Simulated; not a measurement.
# Nd4S2Li2, PBE +U: a self-consistent calculation at fixed positions

Program: an electronic-structure code (development build), plane waves with its own PAW datasets. The cell is a known structure type with other elements put in, at an estimated volume. It was generated, and needn't be a real material.

## Input

Lengths are in Å, energies in eV and positions fractional. Keys for the starting density, mixing and convergence are left out.

```yaml
crystal:
  lattice:
    - [0.0, 6.31825472, 0.0]
    - [6.31825472, 0.0, 0.0]
    - [3.15912686, 3.15912686, -5.81442102]
  atoms:
    - { symbol: Nd, position: [0.375, 0.35577, 0.75] }
    - { symbol: Nd, position: [0.64423, 0.125, 0.25] }
    - { symbol: Nd, position: [0.875, 0.89423, 0.75] }
    - { symbol: Nd, position: [0.10577, 0.625, 0.25] }
    - { symbol: S, position: [0.0, 0.0, 0.0] }
    - { symbol: S, position: [0.75, 0.25, 0.5] }
    - { symbol: Li, position: [0.5, 0.5, 0.0] }
    - { symbol: Li, position: [0.25, 0.75, 0.5] }
kpoints:
  mp_grid: { grid: [3, 3, 3], shift: [0.0, 0.0, 0.0] }
magnetization:
  spin_polarized: true
scf:
  occupations: { method: tetrahedron }
hamiltonian:
  pseudopotentials: { kind: paw }
  xc: pbe
  hubbard: { projectors: atomic, sites: [{ species: Nd, l: f, u_eff: 3.07 }] }
basis:
  ecutwfc: 420
```

## Result

- Free energy: -31536.7529 eV per cell, -3942.0941 eV per atom (its zero depends on the PAW datasets)
- Valence electrons: 74
- k-points at the start of the run: 6
- Spin: collinear
- Total spin moment of the cell: about 15.6 μB

Electrons near each atom are the smooth valence density's integral over a sphere (radii in Å: Nd 1.40, S 1.32, Li 1.40). The spheres may overlap, only waves up to 11 Å⁻¹ are summed, and the values aren't ionic charges. The spin moments are the program's own, from other spheres that don't overlap.

| Atom | Electrons | Spin moment, μB |
|---|---|---|
| Nd 1 | 11.61 | 3.26 |
| Nd 2 | 11.61 | 3.26 |
| Nd 3 | 11.61 | 3.26 |
| Nd 4 | 11.61 | 3.26 |
| S 5 | 5.64 | -0.02 |
| S 6 | 5.64 | -0.02 |
| Li 7 | 2.86 | 0.12 |
| Li 8 | 2.86 | 0.12 |

Long-wave Fourier components of the smooth valence density, as its integral over the cell times exp(-iG·r), in electrons:

| h k l | d, Å | Re | Im |
|---|---|---|---|
| 0 1 0 | 5.552 | 4.13 | -4.13 |
| 0 1 1 | 5.552 | 4.13 | 4.13 |
| 1 0 0 | 5.552 | 4.13 | 4.13 |
| 1 0 1 | 5.552 | 4.13 | -4.13 |
| 1 -1 1 | 3.543 | 10.8 | 31.0 |
| 1 1 0 | 3.543 | 10.8 | 31.0 |
| 1 1 2 | 3.543 | 10.8 | -31.0 |
| 1 -1 -1 | 3.543 | 10.8 | -31.0 |
| 0 2 1 | 3.159 | -17.9 | 0.00 |
| 2 0 1 | 3.159 | -17.9 | 0.00 |
| 0 0 2 | 2.907 | -16.7 | 0.00 |
| 0 2 0 | 2.776 | 0.00 | -0.38 |
| 0 2 2 | 2.776 | 0.00 | 0.38 |
| 2 0 0 | 2.776 | 0.00 | 0.38 |

This state isn't known to be the ground state. An open f shell has many self-consistent states, and a run often ends in a higher one.
